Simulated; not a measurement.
# Zn4YAs4, a composed functional: a self-consistent calculation at fixed positions

Program: an electronic-structure code (development build), plane waves with its own PAW datasets. The cell is a crystal's, with a point defect. It was generated, and needn't be a real material.

## Input

Lengths are in Å, energies in eV and positions fractional. Keys for the starting density, mixing and convergence are left out.

```yaml
crystal:
  lattice:
    - [1.990486, 3.371829, -0.074272]
    - [-1.867004, 3.300536, 0.034311]
    - [-0.465737, -0.098959, 16.545869]
  atoms:
    - { symbol: Zn, position: [0.319778, 0.333997, 0.179502] }
    - { symbol: Zn, position: [0.658247, 0.676978, 0.67564] }
    - { symbol: Zn, position: [0.3333, 0.333857, 0.323949] }
    - { symbol: Zn, position: [0.668593, 0.66424, 0.827608] }
    - { symbol: "Y", position: [0.973315, 0.012131, 0.5075] }
    - { symbol: As, position: [0.31784, 0.35378, 0.605194] }
    - { symbol: As, position: [0.66586, 0.68456, 0.108075] }
    - { symbol: As, position: [0.319949, 0.330387, 0.895935] }
    - { symbol: As, position: [0.66538, 0.672688, 0.385855] }
kpoints:
  mp_grid: { grid: [3, 3, 1], shift: [0, 0, 0] }
magnetization:
  spin_polarized: false
scf:
  occupations: { method: gaussian, width: 0.0858 }
hamiltonian:
  pseudopotentials: { kind: paw }
  xc:
    exchange: pbe
    correlation: pbe
    exx: { coeff: 0.333, omega: 0.155 }
basis:
  ecutwfc: 420
```

## Result

The hybrid ran on the mesh above. Its free energy and density were then corrected to a 5×6×1 mesh, by adding the change that a PBE run showed between the two meshes.

- Free energy: -36558.4744 eV per cell, -4062.0527 eV per atom (its zero depends on the PAW datasets)
- Valence electrons: 119
- k-points at the start of the run: 5
- Spin: not polarised

Electrons near each atom are the smooth valence density's integral over a sphere (radii in Å: Zn 1.40, Y 1.40, As 1.40). The spheres may overlap, only waves up to 11 Å⁻¹ are summed, and the values aren't ionic charges.

| Atom | Electrons |
|---|---|
| Zn 1 | 11.27 |
| Zn 2 | 11.22 |
| Zn 3 | 11.34 |
| Zn 4 | 11.28 |
| Y 5 | 8.88 |
| As 6 | 14.45 |
| As 7 | 13.81 |
| As 8 | 13.82 |
| As 9 | 14.31 |

Long-wave Fourier components of the smooth valence density, as its integral over the cell times exp(-iG·r), in electrons:

| h k l | d, Å | Re | Im |
|---|---|---|---|
| 0 0 1 | 16.526 | -10.2 | -0.70 |
| 0 0 2 | 8.263 | -5.31 | -0.18 |
| 0 0 3 | 5.508 | -6.66 | 4.09 |
| 0 0 4 | 4.131 | -47.5 | -2.34 |
| 1 0 0 | 3.389 | -31.7 | -0.52 |
| 1 0 -1 | 3.356 | -1.43 | -1.40 |
| 1 1 0 | 3.334 | -36.0 | 0.58 |
| 0 0 5 | 3.305 | -5.95 | 4.07 |
| 1 0 1 | 3.285 | -8.98 | 0.54 |
| 0 1 0 | 3.283 | -32.4 | 1.19 |
| 1 1 -1 | 3.275 | -11.9 | -3.04 |
| 1 1 1 | 3.262 | -2.82 | 0.08 |
| 0 1 1 | 3.247 | -8.62 | -0.05 |
| 1 0 -2 | 3.197 | 12.5 | 1.24 |

This state isn't known to be the ground state.
